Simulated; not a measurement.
# LaPtGe3, PBE0: a self-consistent calculation at fixed positions

Program: an electronic-structure code (development build), plane waves with its own PAW datasets. The cell is a known structure type with other elements put in, then strained and with its atoms displaced. It was generated, and needn't be a real material.

## Input

Lengths are in Å, energies in eV and positions fractional. Keys for the starting density, mixing and convergence are left out.

```yaml
crystal:
  lattice:
    - [-0.036097, 4.282052, -0.03935]
    - [4.274303, -0.036097, -0.044914]
    - [2.169733, 2.167335, -4.932858]
  atoms:
    - { symbol: La, position: [0.969575, 0.001852, 0.968382] }
    - { symbol: Pt, position: [0.651907, 0.62668, 0.701604] }
    - { symbol: Ge, position: [0.414883, 0.397825, 0.182344] }
    - { symbol: Ge, position: [0.752607, 0.294183, 0.387403] }
    - { symbol: Ge, position: [0.266214, 0.664697, 0.450162] }
kpoints:
  mp_grid: { grid: [3, 3, 2], shift: [0, 0, 0] }
magnetization:
  spin_polarized: false
scf:
  occupations: { method: fermi_dirac, width: 0.1155 }
hamiltonian:
  pseudopotentials: { kind: paw }
  xc: pbe0
basis:
  ecutwfc: 420
```

## Result

The hybrid ran on the mesh above. Its free energy and density were then corrected to a 5×5×4 mesh, by adding the change that a PBE run showed between the two meshes.

- Free energy: -31664.8341 eV per cell, -6332.9668 eV per atom (its zero depends on the PAW datasets)
- Valence electrons: 71
- k-points at the start of the run: 10
- Spin: not polarised

Electrons near each atom are the smooth valence density's integral over a sphere (radii in Å: La 1.40, Pt 1.40, Ge 1.40). The spheres may overlap, only waves up to 11 Å⁻¹ are summed, and the values aren't ionic charges.

| Atom | Electrons |
|---|---|
| La 1 | 8.26 |
| Pt 2 | 17.31 |
| Ge 3 | 13.83 |
| Ge 4 | 13.46 |
| Ge 5 | 13.46 |

Long-wave Fourier components of the smooth valence density, as its integral over the cell times exp(-iG·r), in electrons:

| h k l | d, Å | Re | Im |
|---|---|---|---|
| 0 0 1 | 4.889 | -12.8 | -6.74 |
| 1 0 1 | 3.949 | -7.06 | 0.25 |
| 0 1 1 | 3.946 | -6.58 | -2.60 |
| 1 0 0 | 3.895 | -12.5 | 6.40 |
| 0 1 0 | 3.886 | -21.0 | 1.68 |
| 1 -1 0 | 3.051 | 7.32 | 1.35 |
| 1 1 1 | 2.999 | 8.12 | -7.41 |
| 0 1 2 | 2.618 | 12.7 | 8.04 |
| 1 0 2 | 2.617 | 8.74 | 1.02 |
| 1 -1 -1 | 2.590 | 16.4 | -11.7 |
| 1 1 2 | 2.588 | 10.6 | 17.8 |
| 1 -1 1 | 2.586 | 17.5 | 6.34 |
| 1 0 -1 | 2.571 | 10.3 | -4.47 |
| 0 1 -1 | 2.566 | 22.1 | -8.70 |

This state isn't known to be the ground state.
